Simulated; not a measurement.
# Cd4In8S16, a composed functional: a self-consistent calculation at fixed positions

Program: an electronic-structure code (development build), plane waves with its own PAW datasets. The cell is strained, with displaced atoms. It was generated, and needn't be a real material.

## Input

Lengths are in Å, energies in eV and positions fractional. Keys for the starting density, mixing and convergence are left out.

```yaml
crystal:
  lattice:
    - [-5.599073, 11.176518, 5.44261]
    - [5.53488, -0.136797, 5.65201]
    - [5.432206, 5.521887, -0.034123]
  atoms:
    - { symbol: Cd, position: [0.990191, 0.9876, 0.990222] }
    - { symbol: Cd, position: [0.503531, 0.5089, 0.965562] }
    - { symbol: Cd, position: [0.119459, 0.353607, 0.28822] }
    - { symbol: Cd, position: [0.639833, 0.852924, 0.236098] }
    - { symbol: In, position: [0.320502, 0.93245, 0.578396] }
    - { symbol: In, position: [0.817555, 0.435893, 0.6109] }
    - { symbol: In, position: [0.066478, 0.680495, 0.635237] }
    - { symbol: In, position: [0.57793, 0.173211, 0.601675] }
    - { symbol: In, position: [0.304509, 0.92222, 0.12972] }
    - { symbol: In, position: [0.800024, 0.419328, 0.110932] }
    - { symbol: In, position: [0.313822, 0.414361, 0.641762] }
    - { symbol: In, position: [0.806483, 0.913314, 0.642991] }
    - { symbol: S, position: [0.188957, 0.569037, 0.391045] }
    - { symbol: S, position: [0.71212, 0.069076, 0.376621] }
    - { symbol: S, position: [0.187541, 0.06479, 0.887205] }
    - { symbol: S, position: [0.708669, 0.537458, 0.850471] }
    - { symbol: S, position: [0.185392, 0.59487, 0.846919] }
    - { symbol: S, position: [0.707034, 0.088226, 0.812692] }
    - { symbol: S, position: [0.411127, 0.828617, 0.871785] }
    - { symbol: S, position: [0.929459, 0.316685, 0.844812] }
    - { symbol: S, position: [0.404029, 0.820414, 0.359743] }
    - { symbol: S, position: [0.940549, 0.327325, 0.372154] }
    - { symbol: S, position: [0.438346, 0.319437, 0.843372] }
    - { symbol: S, position: [0.949198, 0.768838, 0.856407] }
    - { symbol: S, position: [0.196095, 0.020269, 0.400161] }
    - { symbol: S, position: [0.687854, 0.547979, 0.403586] }
    - { symbol: S, position: [0.451019, 0.261239, 0.406435] }
    - { symbol: S, position: [0.935706, 0.844144, 0.386006] }
kpoints:
  mp_grid: { grid: [2, 3, 3], shift: [0.5, 0.0, 0.5] }
magnetization:
  spin_polarized: false
scf:
  occupations: { method: fermi_dirac }
  lower_state_search: "off"
hamiltonian:
  pseudopotentials: { kind: paw }
  xc: { exchange: { rpbe: 0.27, slater: 0.73 }, correlation: pbe }
basis:
  ecutwfc: 420
```

## Result

- Free energy: -90006.4004 eV per cell, -3214.5143 eV per atom (its zero depends on the PAW datasets)
- Energy extrapolated to zero smearing: -90006.3967 eV per cell
- Valence electrons: 280
- k-points at the start of the run: 9
- Spin: not polarised

Electrons near each atom are the smooth valence density's integral over a sphere (radii in Å: Cd 1.40, In 1.40, S 1.32). The spheres may overlap, only waves up to 11 Å⁻¹ are summed, and the values aren't ionic charges.

| Atom | Electrons |
|---|---|
| Cd 1 | 18.71 |
| Cd 2 | 18.65 |
| Cd 3 | 18.77 |
| Cd 4 | 18.63 |
| In 5 | 11.60 |
| In 6 | 11.47 |
| In 7 | 11.49 |
| In 8 | 11.35 |
| In 9 | 11.48 |
| In 10 | 11.33 |
| In 11 | 11.26 |
| In 12 | 11.41 |
| S 13 | 5.25 |
| S 14 | 5.28 |
| S 15 | 5.18 |
| S 16 | 5.31 |
| S 17 | 5.20 |
| S 18 | 5.27 |
| S 19 | 5.19 |
| S 20 | 5.23 |
| S 21 | 5.38 |
| S 22 | 5.27 |
| S 23 | 5.25 |
| S 24 | 5.29 |
| S 25 | 5.32 |
| S 26 | 5.27 |
| S 27 | 5.20 |
| S 28 | 5.20 |

Long-wave Fourier components of the smooth valence density, as the integral over the cell of the density times exp(-iG·r), in electrons:

| h k l | d, Å | Re | Im |
|---|---|---|---|
| 1 0 0 | 12.802 | 4.07 | 3.47 |
| 0 1 0 | 6.841 | 1.40 | 2.49 |
| 1 0 1 | 6.723 | -2.67 | 3.43 |
| 0 1 1 | 6.617 | 0.18 | -1.71 |
| 1 -1 0 | 6.561 | 0.96 | -1.04 |
| 2 0 0 | 6.401 | -5.92 | -0.81 |
| 0 0 1 | 6.401 | -6.27 | 5.11 |
| 1 1 1 | 6.351 | 1.87 | 5.36 |
| 1 1 0 | 5.615 | 4.22 | -3.14 |
| 2 0 1 | 5.587 | 0.28 | 10.6 |
| 1 -1 -1 | 5.498 | 5.06 | -2.44 |
| 2 -1 0 | 5.179 | -3.03 | 7.60 |
| 1 0 -1 | 5.070 | 0.89 | 5.50 |
| 2 1 1 | 5.067 | 3.85 | 6.50 |

This state isn't known to be the ground state.
